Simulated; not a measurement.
# Li4Sn2Cu2, PBE: a self-consistent calculation at fixed positions

Program: an electronic-structure code (development build), plane waves with its own PAW datasets. The cell is strained, with displaced atoms. It was generated, and needn't be a real material.

## Input

Lengths are in Å, energies in eV and positions fractional. Keys for the starting density, mixing and convergence are left out.

```yaml
crystal:
  lattice:
    - [-3.211804, 6.40388, 3.242305]
    - [3.029592, -0.060733, 3.18156]
    - [3.081521, 3.19313, -0.112662]
  atoms:
    - { symbol: Li, position: [0.258126, 0.769428, 0.469206] }
    - { symbol: Li, position: [0.750797, 0.275087, 0.508686] }
    - { symbol: Sn, position: [0.014557, 0.001548, 0.990488] }
    - { symbol: Sn, position: [0.479971, 0.513345, 0.000936] }
    - { symbol: Cu, position: [0.362207, 0.130721, 0.754137] }
    - { symbol: Cu, position: [0.881887, 0.640088, 0.732804] }
    - { symbol: Li, position: [0.113577, 0.383238, 0.263523] }
    - { symbol: Li, position: [0.628345, 0.895809, 0.230806] }
kpoints:
  mp_grid: { grid: [3, 5, 5], shift: [0.0, 0.0, 0.0] }
magnetization:
  spin_polarized: false
scf:
  occupations: { method: fermi_dirac }
  lower_state_search: "off"
hamiltonian:
  pseudopotentials: { kind: paw }
  xc: pbe
basis:
  ecutwfc: 420
```

## Result

- Free energy: -26120.0124 eV per cell, -3265.0015 eV per atom (its zero depends on the PAW datasets)
- Energy extrapolated to zero smearing: -26119.9872 eV per cell
- Valence electrons: 78
- k-points at the start of the run: 38
- Spin: not polarised

Electrons near each atom are the smooth valence density's integral over a sphere (radii in Å: Li 1.40, Sn 1.40, Cu 1.40). The spheres may overlap, only waves up to 11 Å⁻¹ are summed, and the values aren't ionic charges.

| Atom | Electrons |
|---|---|
| Li 1 | 2.78 |
| Li 2 | 2.68 |
| Sn 3 | 12.36 |
| Sn 4 | 12.32 |
| Cu 5 | 18.52 |
| Cu 6 | 18.39 |
| Li 7 | 2.92 |
| Li 8 | 2.76 |

Long-wave Fourier components of the smooth valence density, as the integral over the cell of the density times exp(-iG·r), in electrons:

| h k l | d, Å | Re | Im |
|---|---|---|---|
| 1 0 0 | 7.439 | 1.72 | -4.11 |
| 1 0 1 | 3.893 | -0.68 | -1.47 |
| 0 1 0 | 3.880 | 0.77 | 1.24 |
| 0 0 1 | 3.750 | 13.9 | 27.8 |
| 2 0 0 | 3.720 | 13.7 | 28.2 |
| 0 1 1 | 3.700 | 1.64 | 0.60 |
| 1 -1 0 | 3.669 | 16.9 | -26.6 |
| 1 1 1 | 3.578 | 14.7 | -26.8 |
| 1 1 0 | 3.250 | -12.6 | 0.48 |
| 2 0 1 | 3.212 | -12.9 | -1.53 |
| 1 -1 -1 | 3.099 | -12.9 | -0.86 |
| 1 0 -1 | 2.982 | -2.57 | -4.53 |
| 2 -1 0 | 2.908 | -1.30 | -5.92 |
| 2 1 1 | 2.896 | -2.10 | -3.93 |

This state isn't known to be the ground state.
